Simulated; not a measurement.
# ScGe, r2SCAN: a self-consistent calculation at fixed positions

Program: an electronic-structure code (development build), plane waves with its own PAW datasets. The cell is a known structure type with other elements put in, then strained and with its atoms displaced. It was generated, and needn't be a real material.

## Input

Lengths are in Å, energies in eV and positions fractional. Keys for the starting density, mixing and convergence are left out.

```yaml
crystal:
  lattice:
    - [-0.000722, 3.673048, -0.016189]
    - [3.697687, -0.000722, -0.02064]
    - [1.864683, 1.84887, -2.859193]
  atoms:
    - { symbol: Sc, position: [0.404753, 0.409713, 0.181804] }
    - { symbol: Ge, position: [0.001856, 0.999623, 0.99894] }
kpoints:
  mp_grid: { grid: [6, 6, 6], shift: [0.0, 0.5, 0.0] }
magnetization:
  spin_polarized: false
scf:
  occupations: { method: cold, width: 0.0136 }
  lower_state_search: "off"
hamiltonian:
  pseudopotentials: { kind: paw }
  xc: r2scan
basis:
  ecutwfc: 500
```

## Result

- Free energy: -6443.7811 eV per cell, -3221.8906 eV per atom (its zero depends on the PAW datasets)
- Energy extrapolated to zero smearing: -6443.7811 eV per cell
- Valence electrons: 25
- k-points at the start of the run: 108
- Spin: not polarised

Electrons near each atom are the smooth valence density's integral over a sphere (radii in Å: Sc 1.40, Ge 1.40). The spheres may overlap, only waves up to 11 Å⁻¹ are summed, and the values aren't ionic charges.

| Atom | Electrons |
|---|---|
| Sc 1 | 9.78 |
| Ge 2 | 13.33 |

Long-wave Fourier components of the smooth valence density, as its integral over the cell times exp(-iG·r), in electrons:

| h k l | d, Å | Re | Im |
|---|---|---|---|
| 0 1 1 | 3.115 | 4.48 | 3.65 |
| 1 0 1 | 3.097 | 4.36 | 3.32 |
| 0 1 0 | 3.083 | 4.45 | -3.47 |
| 1 0 0 | 3.072 | 4.54 | -3.77 |
| 0 0 1 | 2.841 | 11.9 | -5.37 |
| 1 -1 0 | 2.606 | 14.4 | 0.05 |
| 1 1 1 | 2.605 | 14.4 | 0.10 |
| 1 1 2 | 1.934 | 8.73 | -3.46 |
| 1 -1 -1 | 1.922 | 8.50 | 3.40 |
| 1 -1 1 | 1.919 | 8.71 | -3.49 |
| 1 1 0 | 1.907 | 8.48 | 3.43 |
| 0 2 1 | 1.849 | 10.5 | 0.05 |
| 2 0 1 | 1.837 | 10.4 | 0.09 |
| 0 1 2 | 1.693 | 6.70 | 3.25 |

This state isn't known to be the ground state.
